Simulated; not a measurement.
# La2Ni2Sb2O2, a composed functional: a self-consistent calculation at fixed positions

Program: an electronic-structure code (development build), plane waves with its own PAW datasets. The cell is a known structure type with other elements put in, then strained and with its atoms displaced. It was generated, and needn't be a real material.

## Input

Lengths are in Å, energies in eV and positions fractional. Keys for the starting density, mixing and convergence are left out.

```yaml
crystal:
  lattice:
    - [4.207273, -0.096713, -0.062816]
    - [-0.096713, 4.226105, 0.084269]
    - [-0.136065, 0.182534, 9.183575]
  atoms:
    - { symbol: La, position: [0.226515, 0.244726, 0.120521] }
    - { symbol: La, position: [0.75455, 0.774935, 0.876604] }
    - { symbol: Ni, position: [0.704122, 0.291143, 0.514444] }
    - { symbol: Ni, position: [0.238335, 0.735503, 0.518231] }
    - { symbol: Sb, position: [0.309282, 0.239289, 0.652725] }
    - { symbol: Sb, position: [0.704239, 0.760399, 0.320485] }
    - { symbol: O, position: [0.677458, 0.225615, 0.997409] }
    - { symbol: O, position: [0.208525, 0.739933, 0.004783] }
kpoints:
  mp_grid: { grid: [4, 4, 2], shift: [0.0, 0.0, 0.5] }
magnetization:
  spin_polarized: false
scf:
  occupations: { method: gaussian, width: 0.0239 }
  lower_state_search: "off"
hamiltonian:
  pseudopotentials: { kind: paw }
  xc:
    exchange: { pbe: { weight: 1.0, kappa: 0.905, mu: 0.2047 } }
    correlation: lyp
basis:
  ecutwfc: 420
```

## Result

- Free energy: -38213.8987 eV per cell, -4776.7373 eV per atom (its zero depends on the PAW datasets)
- Energy extrapolated to zero smearing: -38213.8977 eV per cell
- Valence electrons: 100
- k-points at the start of the run: 16
- Spin: not polarised

Electrons near each atom are the smooth valence density's integral over a sphere (radii in Å: La 1.40, Ni 1.38, Sb 1.40, O 0.95). The spheres may overlap, only waves up to 11 Å⁻¹ are summed, and the values aren't ionic charges.

| Atom | Electrons |
|---|---|
| La 1 | 8.33 |
| La 2 | 8.31 |
| Ni 3 | 17.81 |
| Ni 4 | 17.57 |
| Sb 5 | 13.56 |
| Sb 6 | 13.18 |
| O 7 | 5.73 |
| O 8 | 5.74 |

Long-wave Fourier components of the smooth valence density, as its integral over the cell times exp(-iG·r), in electrons:

| h k l | d, Å | Re | Im |
|---|---|---|---|
| 0 0 1 | 9.175 | -23.1 | 2.42 |
| 0 0 2 | 4.588 | 31.0 | -8.57 |
| 0 1 0 | 4.220 | -2.19 | 0.41 |
| 1 0 0 | 4.203 | -10.4 | -0.59 |
| 0 1 1 | 3.892 | 16.1 | 1.05 |
| 1 0 -1 | 3.863 | -3.16 | 2.72 |
| 1 0 1 | 3.780 | 16.1 | 0.21 |
| 0 1 -1 | 3.779 | -4.53 | 1.11 |
| 0 1 2 | 3.168 | -28.5 | -1.15 |
| 1 0 -2 | 3.144 | 23.8 | -4.50 |
| 0 0 3 | 3.058 | -4.93 | 12.6 |
| 1 0 2 | 3.056 | -25.0 | -2.48 |
| 0 1 -2 | 3.048 | 17.6 | -3.81 |
| 1 -1 0 | 3.047 | -9.60 | -8.95 |

This state isn't known to be the ground state.
